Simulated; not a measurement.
# Rb2O6F2H2, PBE: a self-consistent calculation at fixed positions

Program: an electronic-structure code (development build), plane waves with its own PAW datasets. The cell is a known structure type with other elements put in, at an estimated volume. It was generated, and needn't be a real material.

## Input

Lengths are in Å, energies in eV and positions fractional. Keys for the starting density, mixing and convergence are left out.

```yaml
crystal:
  lattice:
    - [-0.287112, 5.98184, 0.0]
    - [7.544, 2.99092, 0.0]
    - [0.994686, 0.000854, -3.961172]
  atoms:
    - { symbol: Rb, position: [0.32784, 0.32442, 0.70458] }
    - { symbol: Rb, position: [0.67216, 0.67558, 0.29542] }
    - { symbol: O, position: [0.80039, 0.37622, 0.9043] }
    - { symbol: O, position: [0.19961, 0.62378, 0.0957] }
    - { symbol: O, position: [0.71836, 0.15088, 0.2702] }
    - { symbol: O, position: [0.28164, 0.84912, 0.7298] }
    - { symbol: O, position: [0.10068, 0.15664, 0.2655] }
    - { symbol: O, position: [0.89932, 0.84336, 0.7345] }
    - { symbol: F, position: [0.8801, 0.232, 0.138] }
    - { symbol: F, position: [0.1199, 0.768, 0.862] }
    - { symbol: H, position: [0.808599, 0.044301, 0.45357] }
    - { symbol: H, position: [0.191401, 0.955699, 0.54643] }
kpoints:
  mp_grid: { grid: [3, 3, 5], shift: [0.0, 0.0, 0.0] }
magnetization:
  spin_polarized: false
scf:
  occupations: { method: fermi_dirac }
  lower_state_search: "off"
hamiltonian:
  pseudopotentials: { kind: paw }
  xc: pbe
basis:
  ecutwfc: 420
```

## Result

- Free energy: -11554.4931 eV per cell, -962.8744 eV per atom (its zero depends on the PAW datasets)
- Energy extrapolated to zero smearing: -11554.4436 eV per cell
- Valence electrons: 70
- k-points at the start of the run: 23
- Spin: not polarised

Electrons near each atom are the smooth valence density's integral over a sphere (radii in Å: Rb 1.40, O 0.95, F 0.96, H 0.66). The spheres may overlap, only waves up to 11 Å⁻¹ are summed, and the values aren't ionic charges.

| Atom | Electrons |
|---|---|
| Rb 1 | 7.45 |
| Rb 2 | 7.45 |
| O 3 | 5.94 |
| O 4 | 5.94 |
| O 5 | 5.94 |
| O 6 | 5.94 |
| O 7 | 5.88 |
| O 8 | 5.88 |
| F 9 | 7.53 |
| F 10 | 7.53 |
| H 11 | 0.99 |
| H 12 | 0.99 |

Long-wave Fourier components of the smooth valence density, as its integral over the cell times exp(-iG·r), in electrons:

| h k l | d, Å | Re | Im |
|---|---|---|---|
| 0 1 0 | 7.448 | 1.12 | 0.00 |
| 1 0 0 | 5.643 | 13.4 | 0.00 |
| 1 1 0 | 5.464 | 14.4 | 0.00 |
| 0 0 1 | 3.961 | 9.11 | 0.00 |
| 0 1 1 | 3.914 | -17.8 | 0.00 |
| 1 -1 0 | 3.911 | -4.24 | 0.00 |
| 1 2 0 | 3.736 | -2.72 | 0.00 |
| 0 2 0 | 3.724 | -22.7 | 0.00 |
| 1 0 -1 | 3.392 | -4.72 | 0.00 |
| 1 1 1 | 3.353 | -1.36 | 0.00 |
| 0 1 -1 | 3.190 | 5.69 | 0.00 |
| 0 2 1 | 3.118 | -35.3 | 0.00 |
| 1 0 1 | 3.110 | 18.8 | 0.00 |
| 1 -1 -1 | 3.095 | -28.4 | 0.00 |

This state isn't known to be the ground state.
